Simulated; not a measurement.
# IrGa, PBE: a self-consistent calculation at fixed positions

Program: an electronic-structure code (development build), plane waves with its own PAW datasets. The cell matches entry 1523837 of the Crystallography Open Database, at 1.035 times its volume per atom.

## Input

Lengths are in Å, energies in eV and positions fractional. Keys for the starting density, mixing and convergence are left out.

```yaml
crystal:
  lattice:
    - [3.038813, 0.0, 0.0]
    - [0.0, 3.038813, 0.0]
    - [0.0, 0.0, 3.038813]
  atoms:
    - { symbol: Ir, position: [0.5, 0.5, 0.5] }
    - { symbol: Ga, position: [0.0, 0.0, 0.0] }
kpoints:
  mp_grid: { grid: [6, 6, 6], shift: [0.5, 0.5, 0.5] }
magnetization:
  spin_polarized: false
scf:
  occupations: { method: methfessel_paxton, width: 0.0135 }
  lower_state_search: "off"
hamiltonian:
  pseudopotentials: { kind: paw }
  xc: pbe
basis:
  ecutwfc: 420
```

## Result

- Free energy: -15719.0852 eV per cell, -7859.5426 eV per atom (its zero depends on the PAW datasets)
- Energy extrapolated to zero smearing: -15719.0852 eV per cell
- Valence electrons: 30
- k-points at the start of the run: 10
- Spin: not polarised

Electrons near each atom are the smooth valence density's integral over a sphere (radii in Å: Ir 1.40, Ga 1.40). The spheres may overlap, only waves up to 11 Å⁻¹ are summed, and the values aren't ionic charges.

| Atom | Electrons |
|---|---|
| Ir 1 | 16.18 |
| Ga 2 | 12.45 |

Long-wave Fourier components of the smooth valence density, as its integral over the cell times exp(-iG·r), in electrons:

| h k l | d, Å | Re | Im |
|---|---|---|---|
| 0 0 1 | 3.039 | -0.96 | 0.00 |
| 0 1 0 | 3.039 | -0.96 | 0.00 |
| 1 0 0 | 3.039 | -0.96 | 0.00 |
| 0 1 1 | 2.149 | 13.7 | 0.00 |
| 0 1 -1 | 2.149 | 13.7 | 0.00 |
| 1 0 1 | 2.149 | 13.7 | 0.00 |
| 1 0 -1 | 2.149 | 13.7 | 0.00 |
| 1 1 0 | 2.149 | 13.7 | 0.00 |
| 1 -1 0 | 2.149 | 13.7 | 0.00 |
| 1 1 1 | 1.754 | 1.87 | 0.00 |
| 1 1 -1 | 1.754 | 1.87 | 0.00 |
| 1 -1 1 | 1.754 | 1.87 | 0.00 |
| 1 -1 -1 | 1.754 | 1.87 | 0.00 |
| 0 0 2 | 1.519 | 8.42 | 0.00 |

This state isn't known to be the ground state.
